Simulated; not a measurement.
# O3PrFe, r2SCAN: a self-consistent calculation at fixed positions

Program: an electronic-structure code (development build), plane waves with its own PAW datasets. The cell is a known structure type with other elements put in, at an estimated volume. It was generated, and needn't be a real material.

## Input

Lengths are in Å, energies in eV and positions fractional. Keys for the starting density, mixing and convergence are left out.

```yaml
crystal:
  lattice:
    - [3.82993674, 0.0, 0.0]
    - [0.0, 3.82993674, 0.0]
    - [0.0, 0.0, 3.82993674]
  atoms:
    - { symbol: O, position: [0.5, 0.5, 0.0] }
    - { symbol: O, position: [0.0, 0.5, 0.5] }
    - { symbol: O, position: [0.5, 0.0, 0.5] }
    - { symbol: Pr, position: [0.0, 0.0, 0.0] }
    - { symbol: Fe, position: [0.5, 0.5, 0.5] }
kpoints:
  mp_grid: { grid: [5, 5, 5], shift: [0.5, 0.5, 0.5] }
magnetization:
  spin_polarized: false
scf:
  occupations: { method: fermi_dirac, width: 0.039 }
  lower_state_search: standard
hamiltonian:
  pseudopotentials: { kind: paw }
  xc: r2scan
basis:
  ecutwfc: 500
```

## Result

- Free energy: -13143.1233 eV per cell, -2628.6247 eV per atom (its zero depends on the PAW datasets)
- Energy extrapolated to zero smearing: -13143.0903 eV per cell
- Valence electrons: 47
- k-points at the start of the run: 63 (the crystal's symmetry wasn't imposed)
- Spin: not polarised

Electrons near each atom are the smooth valence density's integral over a sphere (radii in Å: O 0.95, Pr 1.40, Fe 1.40). The spheres may overlap, only waves up to 11 Å⁻¹ are summed, and the values aren't ionic charges.

| Atom | Electrons |
|---|---|
| O 1 | 5.74 |
| O 2 | 5.73 |
| O 3 | 5.74 |
| Pr 4 | 10.21 |
| Fe 5 | 16.96 |

Long-wave Fourier components of the smooth valence density, as the integral over the cell of the density times exp(-iG·r), in electrons:

| h k l | d, Å | Re | Im |
|---|---|---|---|
| 0 0 1 | 3.830 | -10.4 | 0.00 |
| 0 1 0 | 3.830 | -10.4 | 0.00 |
| 1 0 0 | 3.830 | -10.4 | 0.00 |
| 0 1 1 | 2.708 | 11.2 | 0.00 |
| 0 1 -1 | 2.708 | 11.2 | 0.00 |
| 1 0 1 | 2.708 | 11.2 | 0.00 |
| 1 0 -1 | 2.708 | 11.2 | 0.00 |
| 1 1 0 | 2.708 | 11.2 | 0.00 |
| 1 -1 0 | 2.708 | 11.2 | 0.00 |
| 1 1 1 | 2.211 | 4.32 | 0.00 |
| 1 1 -1 | 2.211 | 4.30 | 0.00 |
| 1 -1 1 | 2.211 | 4.30 | 0.00 |
| 1 -1 -1 | 2.211 | 4.32 | 0.00 |
| 0 0 2 | 1.915 | 18.6 | 0.00 |

This state isn't known to be the ground state. Spin polarisation was switched off, and a magnetic state may lie much lower.
